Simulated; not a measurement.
# Cl4Be2Ge2Mn6C2, PBE: a self-consistent calculation at fixed positions

Program: an electronic-structure code (development build), plane waves with its own PAW datasets. The cell is a stack of two films. It was generated, and needn't be a real material.

## Input

Lengths are in Å, energies in eV and positions fractional. Keys for the starting density, mixing and convergence are left out.

```yaml
crystal:
  lattice:
    - [5.369271, -0.154175, -0.07991]
    - [0.153337, -5.489166, -0.035571]
    - [-0.146785, 0.065696, 10.021159]
  atoms:
    - { symbol: Cl, position: [0.148514, 0.715595, 0.355481] }
    - { symbol: Cl, position: [0.760913, 0.74235, 0.149167] }
    - { symbol: Cl, position: [0.192001, 0.271681, 0.135146] }
    - { symbol: Cl, position: [0.747256, 0.200446, 0.356824] }
    - { symbol: Be, position: [0.938068, 0.950387, 0.231811] }
    - { symbol: Be, position: [0.961037, 0.528914, 0.26017] }
    - { symbol: Ge, position: [0.684418, 0.565377, 0.639805] }
    - { symbol: Ge, position: [0.137643, 0.05566, 0.626276] }
    - { symbol: Mn, position: [0.813091, 0.749429, 0.848869] }
    - { symbol: Mn, position: [0.954198, 0.255499, 0.847091] }
    - { symbol: Mn, position: [0.443087, 0.40184, 0.828266] }
    - { symbol: Mn, position: [0.296838, 0.901566, 0.843118] }
    - { symbol: C, position: [0.663693, 0.122336, 0.871827] }
    - { symbol: C, position: [0.128404, 0.61786, 0.841407] }
    - { symbol: Mn, position: [0.665972, 0.064276, 0.632898] }
    - { symbol: Mn, position: [0.148236, 0.616378, 0.639135] }
kpoints:
  mp_grid: { grid: [4, 4, 2], shift: [0.5, 0.0, 0.5] }
magnetization:
  spin_polarized: false
scf:
  occupations: { method: fermi_dirac }
  lower_state_search: "off"
hamiltonian:
  pseudopotentials: { kind: paw }
  xc: pbe
basis:
  ecutwfc: 420
```

## Result

- Free energy: -36984.6508 eV per cell, -2311.5407 eV per atom (its zero depends on the PAW datasets)
- Energy extrapolated to zero smearing: -36984.2658 eV per cell
- Valence electrons: 158
- k-points at the start of the run: 16
- Spin: not polarised

Electrons near each atom are the smooth valence density's integral over a sphere (radii in Å: Cl 1.28, Be 1.31, Ge 1.40, Mn 1.40, C 1.06). The spheres may overlap, only waves up to 11 Å⁻¹ are summed, and the values aren't ionic charges.

| Atom | Electrons |
|---|---|
| Cl 1 | 6.43 |
| Cl 2 | 6.48 |
| Cl 3 | 6.17 |
| Cl 4 | 6.22 |
| Be 5 | 2.79 |
| Be 6 | 2.94 |
| Ge 7 | 12.98 |
| Ge 8 | 12.99 |
| Mn 9 | 14.87 |
| Mn 10 | 14.81 |
| Mn 11 | 14.79 |
| Mn 12 | 14.74 |
| C 13 | 3.82 |
| C 14 | 4.05 |
| Mn 15 | 14.17 |
| Mn 16 | 14.51 |

Long-wave Fourier components of the smooth valence density, as its integral over the cell times exp(-iG·r), in electrons:

| h k l | d, Å | Re | Im |
|---|---|---|---|
| 0 0 1 | 10.017 | -0.54 | 72.1 |
| 0 1 0 | 5.482 | 1.45 | 4.94 |
| 1 0 0 | 5.361 | 14.4 | 4.03 |
| 0 0 2 | 5.009 | -35.7 | 3.93 |
| 0 1 -1 | 4.833 | -0.08 | -2.51 |
| 0 1 1 | 4.785 | -5.14 | -2.16 |
| 1 0 -1 | 4.785 | -2.33 | 0.63 |
| 1 0 1 | 4.671 | 0.22 | -3.69 |
| 1 1 0 | 3.946 | 4.68 | 4.35 |
| 1 -1 0 | 3.729 | 0.24 | -5.35 |
| 0 1 -2 | 3.720 | 1.79 | -1.31 |
| 1 0 -2 | 3.714 | -2.32 | 0.68 |
| 1 1 -1 | 3.709 | -14.8 | -13.5 |
| 0 1 2 | 3.676 | 7.61 | -3.36 |

This state isn't known to be the ground state.
